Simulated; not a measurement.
# Y2P2Cr2Zn4, r2SCAN: a self-consistent calculation at fixed positions

Program: an electronic-structure code (development build), plane waves with its own PAW datasets. The cell is a stack of two films. It was generated, and needn't be a real material.

## Input

Lengths are in Å, energies in eV and positions fractional. Keys for the starting density, mixing and convergence are left out.

```yaml
crystal:
  lattice:
    - [4.067818, -0.012438, -0.038702]
    - [2.023137, 3.496533, -0.025459]
    - [-0.133239, -0.02428, 14.061106]
  atoms:
    - { symbol: "Y", position: [0.458235, 0.110824, 0.056622] }
    - { symbol: "Y", position: [0.785, 0.436974, 0.270355] }
    - { symbol: P, position: [0.099794, 0.798912, 0.16488] }
    - { symbol: P, position: [0.449437, 0.072303, 0.382326] }
    - { symbol: Cr, position: [0.026252, 0.12377, 0.575328] }
    - { symbol: Cr, position: [0.402991, 0.428466, 0.835462] }
    - { symbol: Zn, position: [0.345747, 0.460967, 0.645536] }
    - { symbol: Zn, position: [0.656877, 0.794399, 0.895908] }
    - { symbol: Zn, position: [0.727912, 0.750423, 0.517321] }
    - { symbol: Zn, position: [0.029385, 0.077591, 0.772804] }
kpoints:
  mp_grid: { grid: [5, 5, 2], shift: [0.5, 0.0, 0.5] }
magnetization:
  spin_polarized: false
scf:
  occupations: { method: fermi_dirac }
  lower_state_search: "off"
hamiltonian:
  pseudopotentials: { kind: paw }
  xc: r2scan
basis:
  ecutwfc: 500
```

## Result

- Free energy: -29303.5133 eV per cell, -2930.3513 eV per atom (its zero depends on the PAW datasets)
- Energy extrapolated to zero smearing: -29303.3356 eV per cell
- Valence electrons: 108
- k-points at the start of the run: 25
- Spin: not polarised

Electrons near each atom are the smooth valence density's integral over a sphere (radii in Å: Y 1.40, P 1.39, Cr 1.40, Zn 1.40). The spheres may overlap, only waves up to 11 Å⁻¹ are summed, and the values aren't ionic charges.

| Atom | Electrons |
|---|---|
| Y 1 | 8.90 |
| Y 2 | 8.90 |
| P 3 | 4.75 |
| P 4 | 4.52 |
| Cr 5 | 13.23 |
| Cr 6 | 13.35 |
| Zn 7 | 11.36 |
| Zn 8 | 11.57 |
| Zn 9 | 11.55 |
| Zn 10 | 11.40 |

Long-wave Fourier components of the smooth valence density, as its integral over the cell times exp(-iG·r), in electrons:

| h k l | d, Å | Re | Im |
|---|---|---|---|
| 0 0 1 | 14.059 | -5.63 | 25.9 |
| 0 0 2 | 7.030 | -2.01 | -1.52 |
| 0 0 3 | 4.686 | -16.4 | 17.0 |
| 1 0 0 | 3.527 | -5.79 | 2.11 |
| 0 0 4 | 3.515 | -6.47 | -24.5 |
| 1 1 0 | 3.508 | -1.25 | -2.09 |
| 0 1 0 | 3.503 | 1.74 | -5.11 |
| 1 0 -1 | 3.433 | -25.7 | -1.94 |
| 1 1 -1 | 3.418 | 2.61 | -2.47 |
| 1 0 1 | 3.409 | -3.25 | -2.97 |
| 0 1 -1 | 3.402 | -3.03 | 1.52 |
| 0 1 1 | 3.396 | 5.60 | 1.04 |
| 1 1 1 | 3.389 | -10.8 | 19.4 |
| 1 0 -2 | 3.171 | 4.53 | 21.1 |

This state isn't known to be the ground state.
